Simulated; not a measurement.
# ZrPdOs2, PBE: a self-consistent calculation at fixed positions

Program: an electronic-structure code (development build), plane waves with its own PAW datasets. The cell is a known structure type with other elements put in, then strained and with its atoms displaced. It was generated, and needn't be a real material.

## Input

Lengths are in Å, energies in eV and positions fractional. Keys for the starting density, mixing and convergence are left out.

```yaml
crystal:
  lattice:
    - [-0.036384, 3.160851, 3.157848]
    - [3.161932, -0.003389, 3.124853]
    - [3.214759, 3.180684, -0.056216]
  atoms:
    - { symbol: Zr, position: [0.992, 0.024288, 0.998275] }
    - { symbol: Pd, position: [0.494281, 0.5216, 0.499557] }
    - { symbol: Os, position: [0.243749, 0.248268, 0.25233] }
    - { symbol: Os, position: [0.76408, 0.749523, 0.732029] }
kpoints:
  mp_grid: { grid: [5, 5, 5], shift: [0.0, 0.0, 0.5] }
magnetization:
  spin_polarized: false
scf:
  occupations: { method: fermi_dirac }
  lower_state_search: "off"
hamiltonian:
  pseudopotentials: { kind: paw }
  xc: pbe
basis:
  ecutwfc: 420
```

## Result

- Free energy: -33924.9139 eV per cell, -8481.2285 eV per atom (its zero depends on the PAW datasets)
- Energy extrapolated to zero smearing: -33924.8409 eV per cell
- Valence electrons: 62
- k-points at the start of the run: 63
- Spin: not polarised

Electrons near each atom are the smooth valence density's integral over a sphere (radii in Å: Zr 1.40, Pd 1.40, Os 1.40). The spheres may overlap, only waves up to 11 Å⁻¹ are summed, and the values aren't ionic charges.

| Atom | Electrons |
|---|---|
| Zr 1 | 10.42 |
| Pd 2 | 17.52 |
| Os 3 | 14.83 |
| Os 4 | 14.84 |

Long-wave Fourier components of the smooth valence density, as its integral over the cell times exp(-iG·r), in electrons:

| h k l | d, Å | Re | Im |
|---|---|---|---|
| 0 0 1 | 3.724 | -7.41 | -0.03 |
| 1 0 0 | 3.693 | -4.60 | -0.14 |
| 0 1 0 | 3.643 | -5.87 | 0.68 |
| 1 1 1 | 3.638 | -6.05 | 0.61 |
| 0 1 1 | 3.206 | -0.84 | -3.65 |
| 1 0 1 | 3.172 | -0.73 | 0.39 |
| 1 1 0 | 3.168 | -0.75 | -1.53 |
| 1 0 -1 | 2.286 | 25.5 | -0.48 |
| 1 1 2 | 2.260 | 25.1 | -0.12 |
| 0 1 -1 | 2.250 | 24.8 | -2.35 |
| 1 -1 0 | 2.249 | 24.8 | 1.87 |
| 2 1 1 | 2.234 | 24.7 | -0.60 |
| 1 2 1 | 2.223 | 24.2 | -2.42 |
| 0 1 2 | 1.948 | -2.89 | 0.65 |

This state isn't known to be the ground state.
